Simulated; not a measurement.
# Ti2O4, LC-ωPBE: a self-consistent calculation at fixed positions

Program: an electronic-structure code (development build), plane waves with its own PAW datasets. The cell is strained, with displaced atoms. It was generated, and needn't be a real material.

## Input

Lengths are in Å, energies in eV and positions fractional. Keys for the starting density, mixing and convergence are left out.

```yaml
crystal:
  lattice:
    - [-1.78184375, 1.82431631, 4.71382387]
    - [1.84269545, -1.79245583, 4.72534719]
    - [1.82511878, 1.83573086, -4.70116008]
  atoms:
    - { symbol: Ti, position: [0.97806496, 0.00054174, 0.00772523] }
    - { symbol: Ti, position: [0.77122665, 0.28216107, 0.52083603] }
    - { symbol: O, position: [0.18272027, 0.229876, 0.05299274] }
    - { symbol: O, position: [0.92040807, 0.45716511, 0.52315071] }
    - { symbol: O, position: [0.58961563, 0.05311887, 0.49363027] }
    - { symbol: O, position: [0.83580552, 0.8573631, 0.0345541] }
kpoints:
  mp_grid: { grid: [3, 3, 4], shift: [0, 0, 0] }
magnetization:
  spin_polarized: false
scf:
  occupations: { method: cold, width: 0.0423 }
hamiltonian:
  pseudopotentials: { kind: paw }
  xc: lc_wpbe
basis:
  ecutwfc: 420
```

## Result

The hybrid ran on the mesh above. Its free energy and density were then corrected to a 5×5×7 mesh, by adding the change that a PBE run showed between the two meshes.

- Free energy: -7273.4955 eV per cell, -1212.2493 eV per atom (its zero depends on the PAW datasets)
- Valence electrons: 48
- k-points at the start of the run: 19
- Spin: not polarised

Electrons near each atom are the smooth valence density's integral over a sphere (radii in Å: Ti 1.40, O 0.95). The spheres may overlap, only waves up to 11 Å⁻¹ are summed, and the values aren't ionic charges.

| Atom | Electrons |
|---|---|
| Ti 1 | 13.91 |
| Ti 2 | 13.65 |
| O 3 | 5.86 |
| O 4 | 6.25 |
| O 5 | 5.88 |
| O 6 | 6.33 |

Long-wave Fourier components of the smooth valence density, as its integral over the cell times exp(-iG·r), in electrons:

| h k l | d, Å | Re | Im |
|---|---|---|---|
| 1 1 -1 | 4.719 | 0.18 | 3.68 |
| 0 1 0 | 3.433 | 9.87 | -11.7 |
| 1 0 0 | 3.419 | 13.4 | 13.5 |
| 0 1 -1 | 3.404 | 12.6 | 11.8 |
| 1 0 -1 | 3.403 | 12.7 | -11.0 |
| 0 0 1 | 2.621 | -0.23 | -1.32 |
| 1 -1 0 | 2.560 | -0.04 | 2.21 |
| 1 2 -1 | 2.403 | 0.75 | 1.67 |
| 2 1 -1 | 2.393 | -3.67 | 4.93 |
| 1 2 -2 | 2.378 | -3.58 | 3.63 |
| 2 1 -2 | 2.373 | -0.73 | -0.99 |
| 2 2 -2 | 2.360 | 6.19 | 0.08 |
| 1 1 0 | 2.305 | 1.63 | 0.75 |
| 1 1 -2 | 2.278 | 3.35 | -0.15 |

This state isn't known to be the ground state.
